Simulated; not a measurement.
# Mg4Li4N4, PBE: a self-consistent calculation at fixed positions

Program: an electronic-structure code (development build), plane waves with its own PAW datasets. The cell is disordered. It was generated, and needn't be a real material.

## Input

Lengths are in Å, energies in eV and positions fractional. Keys for the starting density, mixing and convergence are left out.

```yaml
crystal:
  lattice:
    - [5.352479, -0.301835, 0.441133]
    - [0.150301, 6.691066, 0.555651]
    - [0.77925, -0.390389, 3.821707]
  atoms:
    - { symbol: Mg, position: [0.0366, 0.788726, 0.672773] }
    - { symbol: Mg, position: [0.560013, 0.849141, 0.951006] }
    - { symbol: Mg, position: [0.554796, 0.361553, 0.995642] }
    - { symbol: Mg, position: [0.951864, 0.156032, 0.770567] }
    - { symbol: Li, position: [0.163585, 0.027591, 0.195127] }
    - { symbol: Li, position: [0.706802, 0.07033, 0.362429] }
    - { symbol: Li, position: [0.173079, 0.457813, 0.485816] }
    - { symbol: Li, position: [0.891143, 0.552629, 0.160035] }
    - { symbol: "N", position: [0.448093, 0.283489, 0.538444] }
    - { symbol: "N", position: [0.66004, 0.771801, 0.413188] }
    - { symbol: "N", position: [0.166907, 0.3164, 0.033759] }
    - { symbol: "N", position: [0.351584, 0.05392, 0.68969] }
kpoints:
  mp_grid: { grid: [4, 3, 5], shift: [0.0, 0.0, 0.5] }
magnetization:
  spin_polarized: false
scf:
  occupations: { method: fermi_dirac }
  lower_state_search: "off"
hamiltonian:
  pseudopotentials: { kind: paw }
  xc: pbe
basis:
  ecutwfc: 420
```

## Result

- Free energy: -10043.1872 eV per cell, -836.9323 eV per atom (its zero depends on the PAW datasets)
- Energy extrapolated to zero smearing: -10043.1159 eV per cell
- Valence electrons: 72
- k-points at the start of the run: 31
- Spin: not polarised

Electrons near each atom are the smooth valence density's integral over a sphere (radii in Å: Mg 1.40, Li 1.40, N 1.02). The spheres may overlap, only waves up to 11 Å⁻¹ are summed, and the values aren't ionic charges.

| Atom | Electrons |
|---|---|
| Mg 1 | 9.11 |
| Mg 2 | 9.43 |
| Mg 3 | 9.47 |
| Mg 4 | 9.58 |
| Li 5 | 3.53 |
| Li 6 | 3.79 |
| Li 7 | 3.45 |
| Li 8 | 3.22 |
| N 9 | 4.75 |
| N 10 | 4.63 |
| N 11 | 4.70 |
| N 12 | 4.75 |

Long-wave Fourier components of the smooth valence density, as the integral over the cell of the density times exp(-iG·r), in electrons:

| h k l | d, Å | Re | Im |
|---|---|---|---|
| 0 1 0 | 6.713 | 8.82 | -5.48 |
| 1 0 0 | 5.157 | -2.84 | 1.36 |
| 1 -1 0 | 4.138 | 8.12 | -0.99 |
| 1 1 0 | 4.043 | -4.12 | 2.45 |
| 0 0 1 | 3.759 | 6.11 | 13.2 |
| 1 0 1 | 3.554 | -4.49 | 10.3 |
| 0 2 0 | 3.357 | -13.1 | 11.7 |
| 0 1 -1 | 3.289 | -3.61 | -13.9 |
| 0 1 1 | 3.270 | -2.20 | 3.10 |
| 1 -1 1 | 3.171 | 2.21 | 4.96 |
| 1 1 1 | 3.112 | 0.11 | -1.58 |
| 1 -2 0 | 2.844 | -1.47 | 11.9 |
| 1 2 0 | 2.783 | -0.50 | -18.5 |
| 1 0 -1 | 2.696 | -9.90 | -3.56 |

This state isn't known to be the ground state.
